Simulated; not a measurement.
# VO2La, a composed functional: a self-consistent calculation at fixed positions

Program: an electronic-structure code (development build), plane waves with its own PAW datasets. The cell is a known structure type with other elements put in, at an estimated volume. It was generated, and needn't be a real material.

## Input

Lengths are in Å, energies in eV and positions fractional. Keys for the starting density, mixing and convergence are left out.

```yaml
crystal:
  lattice:
    - [3.318302, 0.0, 0.0]
    - [-1.659151, 2.873741, 0.0]
    - [-1.659151, 0.957914, 5.759306]
  atoms:
    - { symbol: V, position: [0.5, 0.5, 0.5] }
    - { symbol: O, position: [0.2418, 0.7582, 0.7254] }
    - { symbol: O, position: [0.7582, 0.2418, 0.2746] }
    - { symbol: La, position: [0.0, 0.0, 0.0] }
kpoints:
  mp_grid: { grid: [4, 4, 2], shift: [0, 0, 0] }
magnetization:
  spin_polarized: false
scf:
  occupations: { method: fermi_dirac }
hamiltonian:
  pseudopotentials: { kind: paw }
  xc: { preset: r2scan0, exx: 0.093 }
basis:
  ecutwfc: 500
```

## Result

The hybrid ran on the mesh above. Its free energy and density were then corrected to a 6×6×3 mesh, by adding the change that an r2SCAN run showed between the two meshes.

- Free energy: -10320.4827 eV per cell, -2580.1207 eV per atom (its zero depends on the PAW datasets)
- Valence electrons: 36
- k-points at the start of the run: 14
- Spin: not polarised

Electrons near each atom are the smooth valence density's integral over a sphere (radii in Å: V 1.40, O 0.95, La 1.40). The spheres may overlap, only waves up to 11 Å⁻¹ are summed, and the values aren't ionic charges.

| Atom | Electrons |
|---|---|
| V 1 | 11.84 |
| O 2 | 5.70 |
| O 3 | 5.70 |
| La 4 | 8.44 |

Long-wave Fourier components of the smooth valence density, as its integral over the cell times exp(-iG·r), in electrons:

| h k l | d, Å | Re | Im |
|---|---|---|---|
| 0 0 1 | 5.759 | -4.89 | 0.00 |
| 0 0 2 | 2.880 | 3.39 | 0.00 |
| 0 1 0 | 2.835 | -3.93 | 0.00 |
| 1 0 0 | 2.835 | -3.93 | 0.00 |
| 1 -1 -1 | 2.835 | -3.93 | 0.00 |
| 0 1 1 | 2.727 | 2.74 | 0.00 |
| 1 0 -1 | 2.727 | 2.74 | 0.00 |
| 1 -1 0 | 2.727 | 2.73 | 0.00 |
| 0 1 -1 | 2.393 | 16.8 | 0.00 |
| 1 0 1 | 2.393 | 16.8 | 0.00 |
| 1 -1 -2 | 2.393 | 16.8 | 0.00 |
| 0 1 2 | 2.209 | -2.70 | 0.00 |
| 1 0 -2 | 2.209 | -2.70 | 0.00 |
| 1 -1 1 | 2.209 | -2.69 | 0.00 |

This state isn't known to be the ground state.
